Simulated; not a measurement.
# RbH4B, r2SCAN: a self-consistent calculation at fixed positions

Program: an electronic-structure code (development build), plane waves with its own PAW datasets. The cell is a crystal's, with a point defect. It was generated, and needn't be a real material.

## Input

Lengths are in Å, energies in eV and positions fractional. Keys for the starting density, mixing and convergence are left out.

```yaml
crystal:
  lattice:
    - [2.720198, 2.650522, -0.098417]
    - [2.722316, -2.652736, 0.013342]
    - [0.061966, 0.085105, -3.976034]
  atoms:
    - { symbol: Rb, position: [0.022966, 0.006163, 0.984963] }
    - { symbol: H, position: [0.477655, 0.513643, 0.514556] }
    - { symbol: H, position: [0.487741, 0.279716, 0.685339] }
    - { symbol: H, position: [0.508422, 0.757279, 0.676613] }
    - { symbol: H, position: [0.255738, 0.508139, 0.341931] }
    - { symbol: B, position: [0.731753, 0.497186, 0.333368] }
kpoints:
  mp_grid: { grid: [5, 5, 5], shift: [0.5, 0.0, 0.5] }
magnetization:
  spin_polarized: false
scf:
  occupations: { method: fermi_dirac }
  lower_state_search: "off"
hamiltonian:
  pseudopotentials: { kind: paw }
  xc: r2scan
basis:
  ecutwfc: 500
```

## Result

- Free energy: -3491.2104 eV per cell, -581.8684 eV per atom (its zero depends on the PAW datasets)
- Energy extrapolated to zero smearing: -3491.2100 eV per cell
- Valence electrons: 16
- k-points at the start of the run: 63
- Spin: not polarised

Electrons near each atom are the smooth valence density's integral over a sphere (radii in Å: Rb 1.40, H 0.66, B 1.15). The spheres may overlap, only waves up to 11 Å⁻¹ are summed, and the values aren't ionic charges.

| Atom | Electrons |
|---|---|
| Rb 1 | 7.62 |
| H 2 | 0.85 |
| H 3 | 0.63 |
| H 4 | 0.63 |
| H 5 | 0.60 |
| B 6 | 2.66 |

Long-wave Fourier components of the smooth valence density, as its integral over the cell times exp(-iG·r), in electrons:

| h k l | d, Å | Re | Im |
|---|---|---|---|
| 0 0 1 | 3.972 | 2.75 | -0.28 |
| 0 1 0 | 3.800 | 1.92 | -0.13 |
| 1 0 0 | 3.793 | 2.76 | 0.20 |
| 1 0 1 | 2.817 | 5.48 | -1.47 |
| 0 1 -1 | 2.758 | 5.09 | -2.03 |
| 0 1 1 | 2.734 | 5.08 | 1.55 |
| 1 1 0 | 2.720 | 4.31 | -1.13 |
| 1 0 -1 | 2.674 | 4.21 | 0.07 |
| 1 -1 0 | 2.650 | 4.22 | -0.68 |
| 1 1 1 | 2.278 | 1.92 | -0.24 |
| 1 -1 1 | 2.249 | 1.88 | 0.00 |
| 1 1 -1 | 2.212 | 2.06 | -0.60 |
| 1 -1 -1 | 2.162 | 1.93 | -0.72 |
| 0 0 2 | 1.986 | 1.23 | 0.30 |

This state isn't known to be the ground state.
